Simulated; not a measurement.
# Rh2B2Ho, r2SCAN: a self-consistent calculation at fixed positions

Program: an electronic-structure code (development build), plane waves with its own PAW datasets. The cell is a known structure type with other elements put in, at an estimated volume. It was generated, and needn't be a real material.

## Input

Lengths are in Å, energies in eV and positions fractional. Keys for the starting density, mixing and convergence are left out.

```yaml
crystal:
  lattice:
    - [0.0, 3.68070824, 0.0]
    - [3.68070824, 0.0, 0.0]
    - [1.84035412, 1.84035412, -4.79351213]
  atoms:
    - { symbol: Rh, position: [0.75, 0.25, 0.5] }
    - { symbol: Rh, position: [0.25, 0.75, 0.5] }
    - { symbol: B, position: [0.375, 0.375, 0.25] }
    - { symbol: B, position: [0.625, 0.625, 0.75] }
    - { symbol: Ho, position: [0.0, 0.0, 0.0] }
kpoints:
  mp_grid: { grid: [5, 5, 4], shift: [0.5, 0.5, 0.5] }
magnetization:
  spin_polarized: false
scf:
  occupations: { method: fermi_dirac }
  lower_state_search: standard
hamiltonian:
  pseudopotentials: { kind: paw }
  xc: r2scan
basis:
  ecutwfc: 500
```

## Result

- Free energy: -24474.7294 eV per cell, -4894.9459 eV per atom (its zero depends on the PAW datasets)
- Energy extrapolated to zero smearing: -24474.5354 eV per cell
- Valence electrons: 61
- k-points at the start of the run: 50 (the crystal's symmetry wasn't imposed)
- Spin: not polarised

Electrons near each atom are the smooth valence density's integral over a sphere (radii in Å: Rh 1.40, B 1.15, Ho 1.40). The spheres may overlap, only waves up to 11 Å⁻¹ are summed, and the values aren't ionic charges.

| Atom | Electrons |
|---|---|
| Rh 1 | 16.83 |
| Rh 2 | 16.83 |
| B 3 | 2.88 |
| B 4 | 2.88 |
| Ho 5 | 18.99 |

Long-wave Fourier components of the smooth valence density, as its integral over the cell times exp(-iG·r), in electrons:

| h k l | d, Å | Re | Im |
|---|---|---|---|
| 0 0 1 | 4.793 | -10.9 | 0.00 |
| 0 1 0 | 3.436 | 12.4 | 0.00 |
| 0 1 1 | 3.436 | 12.4 | 0.00 |
| 1 0 0 | 3.436 | 12.4 | 0.00 |
| 1 0 1 | 3.436 | 12.4 | 0.00 |
| 1 1 1 | 2.603 | -4.47 | 0.00 |
| 1 -1 0 | 2.603 | -4.47 | 0.00 |
| 0 1 2 | 2.413 | 12.6 | 0.00 |
| 0 1 -1 | 2.413 | 12.6 | 0.00 |
| 1 0 2 | 2.413 | 12.6 | 0.00 |
| 1 0 -1 | 2.413 | 12.6 | 0.00 |
| 0 0 2 | 2.397 | 26.5 | 0.00 |
| 1 1 0 | 2.287 | 26.9 | 0.00 |
| 1 1 2 | 2.287 | 26.9 | 0.00 |

This state isn't known to be the ground state.
